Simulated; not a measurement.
# Zn2C2O6, r2SCAN: a self-consistent calculation at fixed positions

Program: an electronic-structure code (development build), plane waves with its own PAW datasets. The cell is a slab in vacuum. It was generated, and needn't be a real material.

## Input

Lengths are in Å, energies in eV and positions fractional. Keys for the starting density, mixing and convergence are left out.

```yaml
crystal:
  lattice:
    - [4.526276, 0.0, 0.0]
    - [2.359064, 5.022866, 0.0]
    - [0.0, 0.0, 20.31100774]
  atoms:
    - { symbol: Zn, position: [0.626119, 0.854801, 0.56742787] }
    - { symbol: Zn, position: [0.368976, 0.41333, 0.4752346] }
    - { symbol: C, position: [0.696755, 0.73965, 0.4356217] }
    - { symbol: C, position: [0.986963, 0.153288, 0.52296175] }
    - { symbol: O, position: [0.589319, 0.702471, 0.48167011] }
    - { symbol: O, position: [0.994791, 0.709907, 0.41849228] }
    - { symbol: O, position: [0.147294, 0.610704, 0.56656222] }
    - { symbol: O, position: [0.110199, 0.186592, 0.47317805] }
    - { symbol: O, position: [0.744168, 0.134475, 0.52427569] }
    - { symbol: O, position: [0.190902, 0.079432, 0.58150772] }
kpoints:
  mp_grid: { grid: [5, 4, 1], shift: [0.0, 0.5, 0.0] }
magnetization:
  spin_polarized: false
scf:
  occupations: { method: fermi_dirac }
  lower_state_search: "off"
hamiltonian:
  pseudopotentials: { kind: paw }
  xc: r2scan
efield:
  axis: 3
  dipole_correction: true
  amplitude: 0.248
basis:
  ecutwfc: 500
```

## Result

- Free energy: -10556.4904 eV per cell, -1055.6490 eV per atom (its zero depends on the PAW datasets)
- Energy extrapolated to zero smearing: -10556.4097 eV per cell
- Valence electrons: 68
- k-points at the start of the run: 10
- Spin: not polarised

Electrons near each atom are the smooth valence density's integral over a sphere (radii in Å: Zn 1.40, C 1.06, O 0.95). The spheres may overlap, only waves up to 11 Å⁻¹ are summed, and the values aren't ionic charges.

| Atom | Electrons |
|---|---|
| Zn 1 | 11.58 |
| Zn 2 | 11.27 |
| C 3 | 5.62 |
| C 4 | 6.44 |
| O 5 | 6.22 |
| O 6 | 5.79 |
| O 7 | 5.41 |
| O 8 | 6.12 |
| O 9 | 6.26 |
| O 10 | 5.77 |

Long-wave Fourier components of the smooth valence density, as its integral over the cell times exp(-iG·r), in electrons:

| h k l | d, Å | Re | Im |
|---|---|---|---|
| 0 0 1 | 20.311 | -63.6 | 3.72 |
| 0 0 2 | 10.155 | 51.4 | -6.36 |
| 0 0 3 | 6.770 | -34.7 | 7.11 |
| 0 0 4 | 5.078 | 17.3 | -5.69 |
| 0 1 0 | 5.023 | 2.44 | 5.53 |
| 0 1 1 | 4.876 | -1.52 | 1.69 |
| 0 1 -1 | 4.876 | -2.16 | -9.85 |
| 0 1 2 | 4.502 | 0.05 | -10.2 |
| 0 1 -2 | 4.502 | 0.39 | 10.5 |
| 1 1 0 | 4.156 | -9.33 | 3.82 |
| 1 0 0 | 4.097 | -1.50 | -2.00 |
| 1 1 1 | 4.072 | 10.7 | -5.01 |
| 1 1 -1 | 4.072 | 5.42 | -2.10 |
| 0 0 5 | 4.062 | -2.82 | 2.32 |

This state isn't known to be the ground state.
